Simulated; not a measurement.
# Se8Y4Ge2, a composed functional: a self-consistent calculation at fixed positions

Program: an electronic-structure code (development build), plane waves with its own PAW datasets. The cell is a known structure type with other elements put in, at an estimated volume. It was generated, and needn't be a real material.

## Input

Lengths are in Å, energies in eV and positions fractional. Keys for the starting density, mixing and convergence are left out.

```yaml
crystal:
  lattice:
    - [-10.008603, 0.0, 0.0]
    - [0.0, -5.130333, 3.60627]
    - [0.0, 5.130333, 3.60627]
  atoms:
    - { symbol: Se, position: [0.4381, 0.1397, 0.5761] }
    - { symbol: Se, position: [0.5619, 0.5761, 0.1397] }
    - { symbol: Se, position: [0.0619, 0.1397, 0.5761] }
    - { symbol: Se, position: [0.9381, 0.5761, 0.1397] }
    - { symbol: "Y", position: [0.75, 0.3625, 0.7417] }
    - { symbol: "Y", position: [0.25, 0.7417, 0.3625] }
    - { symbol: Se, position: [0.75, 0.8363, 0.6957] }
    - { symbol: Se, position: [0.25, 0.6957, 0.8363] }
    - { symbol: Ge, position: [0.75, 0.7632, 0.3122] }
    - { symbol: Ge, position: [0.25, 0.3122, 0.7632] }
    - { symbol: Se, position: [0.75, 0.1121, 0.2645] }
    - { symbol: Se, position: [0.25, 0.2645, 0.1121] }
    - { symbol: "Y", position: [0.0, 0.0, 0.0] }
    - { symbol: "Y", position: [0.5, 0.0, 0.0] }
kpoints:
  mp_grid: { grid: [2, 3, 3], shift: [0.5, 0.5, 0.5] }
magnetization:
  spin_polarized: false
scf:
  occupations: { method: fermi_dirac, width: 0.0253 }
  lower_state_search: "off"
hamiltonian:
  pseudopotentials: { kind: paw }
  xc:
    exchange: { pbe: { weight: 1.0, kappa: 0.582, mu: 0.1892 } }
    correlation: lda
basis:
  ecutwfc: 420
```

## Result

- Free energy: -68026.2191 eV per cell, -4859.0157 eV per atom (its zero depends on the PAW datasets)
- Energy extrapolated to zero smearing: -68026.2093 eV per cell
- Valence electrons: 200
- k-points at the start of the run: 4
- Spin: not polarised

Electrons near each atom are the smooth valence density's integral over a sphere (radii in Å: Se 1.40, Y 1.40, Ge 1.40). The spheres may overlap, only waves up to 11 Å⁻¹ are summed, and the values aren't ionic charges.

| Atom | Electrons |
|---|---|
| Se 1 | 15.14 |
| Se 2 | 15.14 |
| Se 3 | 15.14 |
| Se 4 | 15.14 |
| Y 5 | 8.79 |
| Y 6 | 8.79 |
| Se 7 | 15.18 |
| Se 8 | 15.18 |
| Ge 9 | 13.41 |
| Ge 10 | 13.41 |
| Se 11 | 15.24 |
| Se 12 | 15.24 |
| Y 13 | 8.77 |
| Y 14 | 8.77 |

Long-wave Fourier components of the smooth valence density, as its integral over the cell times exp(-iG·r), in electrons:

| h k l | d, Å | Re | Im |
|---|---|---|---|
| 0 0 1 | 5.901 | 12.6 | -3.71 |
| 0 1 0 | 5.901 | 12.6 | -3.71 |
| 0 1 -1 | 5.130 | -35.9 | 0.00 |
| 1 1 0 | 5.083 | -25.4 | 8.28 |
| 1 -1 0 | 5.083 | 25.4 | 8.28 |
| 1 0 1 | 5.083 | 25.4 | -8.28 |
| 1 0 -1 | 5.083 | -25.4 | -8.28 |
| 2 0 0 | 5.004 | -39.7 | 0.00 |
| 1 1 -1 | 4.566 | 3.41 | 0.00 |
| 1 -1 1 | 4.566 | -3.41 | 0.00 |
| 2 0 1 | 3.817 | 5.87 | -9.76 |
| 2 0 -1 | 3.817 | 5.87 | 9.76 |
| 2 1 0 | 3.817 | 5.87 | -9.76 |
| 2 -1 0 | 3.817 | 5.87 | 9.76 |

This state isn't known to be the ground state.
